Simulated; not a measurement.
# P2Au2Lu2, r2SCAN: a self-consistent calculation at fixed positions

Program: an electronic-structure code (development build), plane waves with its own PAW datasets. The cell is a known structure type with other elements put in, then strained and with its atoms displaced. It was generated, and needn't be a real material.

## Input

Lengths are in Å, energies in eV and positions fractional. Keys for the starting density, mixing and convergence are left out.

```yaml
crystal:
  lattice:
    - [4.273005, -0.007367, -0.012131]
    - [-2.142882, 3.706255, -0.001465]
    - [-0.02249, -0.016121, 7.938106]
  atoms:
    - { symbol: P, position: [0.287192, 0.668458, 0.749469] }
    - { symbol: P, position: [0.682747, 0.324571, 0.263712] }
    - { symbol: Au, position: [0.356801, 0.698891, 0.244918] }
    - { symbol: Au, position: [0.702152, 0.337388, 0.722044] }
    - { symbol: Lu, position: [0.008676, 0.959857, 0.96196] }
    - { symbol: Lu, position: [0.009627, 0.952504, 0.52424] }
kpoints:
  mp_grid: { grid: [5, 5, 3], shift: [0.0, 0.0, 0.5] }
magnetization:
  spin_polarized: false
scf:
  occupations: { method: fermi_dirac }
  lower_state_search: "off"
hamiltonian:
  pseudopotentials: { kind: paw }
  xc: r2scan
basis:
  ecutwfc: 500
```

## Result

- Free energy: -57336.4486 eV per cell, -9556.0748 eV per atom (its zero depends on the PAW datasets)
- Energy extrapolated to zero smearing: -57336.3886 eV per cell
- Valence electrons: 98
- k-points at the start of the run: 38
- Spin: not polarised

Electrons near each atom are the smooth valence density's integral over a sphere (radii in Å: P 1.39, Au 1.40, Lu 1.40). The spheres may overlap, only waves up to 11 Å⁻¹ are summed, and the values aren't ionic charges.

| Atom | Electrons |
|---|---|
| P 1 | 5.03 |
| P 2 | 4.61 |
| Au 3 | 18.04 |
| Au 4 | 18.29 |
| Lu 5 | 22.73 |
| Lu 6 | 22.83 |

Long-wave Fourier components of the smooth valence density, as its integral over the cell times exp(-iG·r), in electrons:

| h k l | d, Å | Re | Im |
|---|---|---|---|
| 0 0 1 | 7.938 | -3.32 | 8.81 |
| 0 0 2 | 3.969 | 3.04 | -2.23 |
| 1 -1 0 | 3.707 | 15.9 | -11.6 |
| 0 1 0 | 3.703 | 22.7 | 11.7 |
| 1 0 0 | 3.695 | 23.8 | -0.03 |
| 1 -1 -1 | 3.362 | -18.0 | -1.97 |
| 0 1 -1 | 3.361 | -16.1 | -2.60 |
| 1 0 -1 | 3.359 | 17.7 | -14.3 |
| 1 -1 1 | 3.355 | 20.7 | 8.34 |
| 0 1 1 | 3.350 | 18.1 | 5.81 |
| 1 0 1 | 3.341 | -17.3 | 9.20 |
| 1 0 -2 | 2.714 | 37.0 | -6.76 |
| 0 1 -2 | 2.713 | 41.0 | 1.92 |
| 1 -1 -2 | 2.713 | 43.6 | -16.1 |

This state isn't known to be the ground state.
